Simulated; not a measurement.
# PdRb2Sb6, HSE06: a self-consistent calculation at fixed positions

Program: an electronic-structure code (development build), plane waves with its own PAW datasets. The cell is a known structure type with other elements put in, at an estimated volume. It was generated, and needn't be a real material.

## Input

Lengths are in Å, energies in eV and positions fractional. Keys for the starting density, mixing and convergence are left out.

```yaml
crystal:
  lattice:
    - [0.0, 5.008897, 5.008897]
    - [5.008897, 0.0, 5.008897]
    - [5.008897, 5.008897, 0.0]
  atoms:
    - { symbol: Pd, position: [0.0, 0.0, 0.0] }
    - { symbol: Rb, position: [0.25, 0.25, 0.25] }
    - { symbol: Rb, position: [0.75, 0.75, 0.75] }
    - { symbol: Sb, position: [0.75, 0.25, 0.25] }
    - { symbol: Sb, position: [0.25, 0.75, 0.25] }
    - { symbol: Sb, position: [0.25, 0.75, 0.75] }
    - { symbol: Sb, position: [0.75, 0.25, 0.75] }
    - { symbol: Sb, position: [0.25, 0.25, 0.75] }
    - { symbol: Sb, position: [0.75, 0.75, 0.25] }
kpoints:
  mp_grid: { grid: [2, 2, 2], shift: [0, 0, 0] }
magnetization:
  spin_polarized: false
scf:
  occupations: { method: fermi_dirac, width: 0.0219 }
hamiltonian:
  pseudopotentials: { kind: paw }
  xc: hse06
basis:
  ecutwfc: 420
```

## Result

The hybrid ran on the mesh above. Its free energy and density were then corrected to a 3×3×3 mesh, by adding the change that a PBE run showed between the two meshes.

- Free energy: -52445.9210 eV per cell, -5827.3246 eV per atom (its zero depends on the PAW datasets)
- Valence electrons: 126
- k-points at the start of the run: 3
- Spin: not polarised

Electrons near each atom are the smooth valence density's integral over a sphere (radii in Å: Pd 1.40, Rb 1.40, Sb 1.40). The spheres may overlap, only waves up to 11 Å⁻¹ are summed, and the values aren't ionic charges.

| Atom | Electrons |
|---|---|
| Pd 1 | 18.01 |
| Rb 2 | 7.54 |
| Rb 3 | 7.54 |
| Sb 4 | 13.02 |
| Sb 5 | 13.02 |
| Sb 6 | 13.02 |
| Sb 7 | 13.02 |
| Sb 8 | 13.02 |
| Sb 9 | 13.02 |

Long-wave Fourier components of the smooth valence density, as its integral over the cell times exp(-iG·r), in electrons:

| h k l | d, Å | Re | Im |
|---|---|---|---|
| 0 0 1 | 5.784 | 15.8 | 0.00 |
| 0 1 0 | 5.784 | 15.8 | 0.00 |
| 1 0 0 | 5.784 | 15.8 | 0.00 |
| 1 1 1 | 5.784 | 15.8 | 0.00 |
| 0 1 1 | 5.009 | 26.2 | 0.00 |
| 1 0 1 | 5.009 | 26.2 | 0.00 |
| 1 1 0 | 5.009 | 26.2 | 0.00 |
| 0 1 -1 | 3.542 | 2.99 | 0.00 |
| 1 0 -1 | 3.542 | 2.99 | 0.00 |
| 1 1 2 | 3.542 | 2.99 | 0.00 |
| 1 2 1 | 3.542 | 2.99 | 0.00 |
| 1 -1 0 | 3.542 | 2.99 | 0.00 |
| 2 1 1 | 3.542 | 2.99 | 0.00 |
| 0 1 2 | 3.021 | 11.8 | 0.00 |

This state isn't known to be the ground state.
